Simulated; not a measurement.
# Pb4O2F2Cl2, r2SCAN: a self-consistent calculation at fixed positions

Program: an electronic-structure code (development build), plane waves with its own PAW datasets. The cell is disordered. It was generated, and needn't be a real material.

## Input

Lengths are in Å, energies in eV and positions fractional. Keys for the starting density, mixing and convergence are left out.

```yaml
crystal:
  lattice:
    - [6.269122, 0.630494, 2.111962]
    - [-0.447936, 6.086443, -0.152136]
    - [-1.350737, 0.39834, 5.302229]
  atoms:
    - { symbol: Pb, position: [0.151608, 0.118765, 0.957313] }
    - { symbol: Pb, position: [0.367815, 0.646719, 0.891762] }
    - { symbol: Pb, position: [0.749782, 0.336987, 0.721629] }
    - { symbol: Pb, position: [0.20243, 0.410348, 0.425864] }
    - { symbol: O, position: [0.637912, 0.297479, 0.254347] }
    - { symbol: O, position: [0.878363, 0.57588, 0.166453] }
    - { symbol: F, position: [0.731208, 0.855554, 0.992251] }
    - { symbol: F, position: [0.278973, 0.951469, 0.451624] }
    - { symbol: Cl, position: [0.920674, 0.906968, 0.409986] }
    - { symbol: Cl, position: [0.561977, 0.713153, 0.368719] }
kpoints:
  mp_grid: { grid: [3, 3, 4], shift: [0.0, 0.0, 0.5] }
magnetization:
  spin_polarized: false
scf:
  occupations: { method: methfessel_paxton, width: 0.1455 }
  lower_state_search: "off"
hamiltonian:
  pseudopotentials: { kind: paw }
  xc: r2scan
basis:
  ecutwfc: 500
```

## Result

- Free energy: -52596.6069 eV per cell, -5259.6607 eV per atom (its zero depends on the PAW datasets)
- Energy extrapolated to zero smearing: -52596.6059 eV per cell
- Valence electrons: 96
- k-points at the start of the run: 18
- Spin: not polarised

Electrons near each atom are the smooth valence density's integral over a sphere (radii in Å: Pb 1.40, O 0.95, F 0.96, Cl 1.28). The spheres may overlap, only waves up to 11 Å⁻¹ are summed, and the values aren't ionic charges.

| Atom | Electrons |
|---|---|
| Pb 1 | 11.80 |
| Pb 2 | 11.82 |
| Pb 3 | 11.73 |
| Pb 4 | 11.84 |
| O 5 | 5.28 |
| O 6 | 5.25 |
| F 7 | 6.60 |
| F 8 | 6.62 |
| Cl 9 | 6.07 |
| Cl 10 | 6.06 |

Long-wave Fourier components of the smooth valence density, as its integral over the cell times exp(-iG·r), in electrons:

| h k l | d, Å | Re | Im |
|---|---|---|---|
| 1 0 0 | 6.622 | 0.47 | -4.26 |
| 0 1 0 | 6.091 | -6.79 | -1.19 |
| 0 0 1 | 5.456 | 1.68 | -3.48 |
| 1 1 0 | 4.510 | 6.51 | -12.4 |
| 1 -1 0 | 4.456 | 7.13 | 5.51 |
| 1 0 1 | 4.389 | -0.08 | 1.36 |
| 0 1 1 | 4.202 | 8.60 | 4.11 |
| 1 0 -1 | 4.053 | -0.91 | 6.36 |
| 0 1 -1 | 3.938 | -1.21 | 5.13 |
| 1 1 1 | 3.667 | 8.45 | 8.42 |
| 1 -1 1 | 3.463 | 2.71 | -2.42 |
| 1 -1 -1 | 3.440 | 11.2 | 8.88 |
| 1 1 -1 | 3.312 | -6.69 | -17.8 |
| 2 0 0 | 3.311 | -24.8 | -2.90 |

This state isn't known to be the ground state.
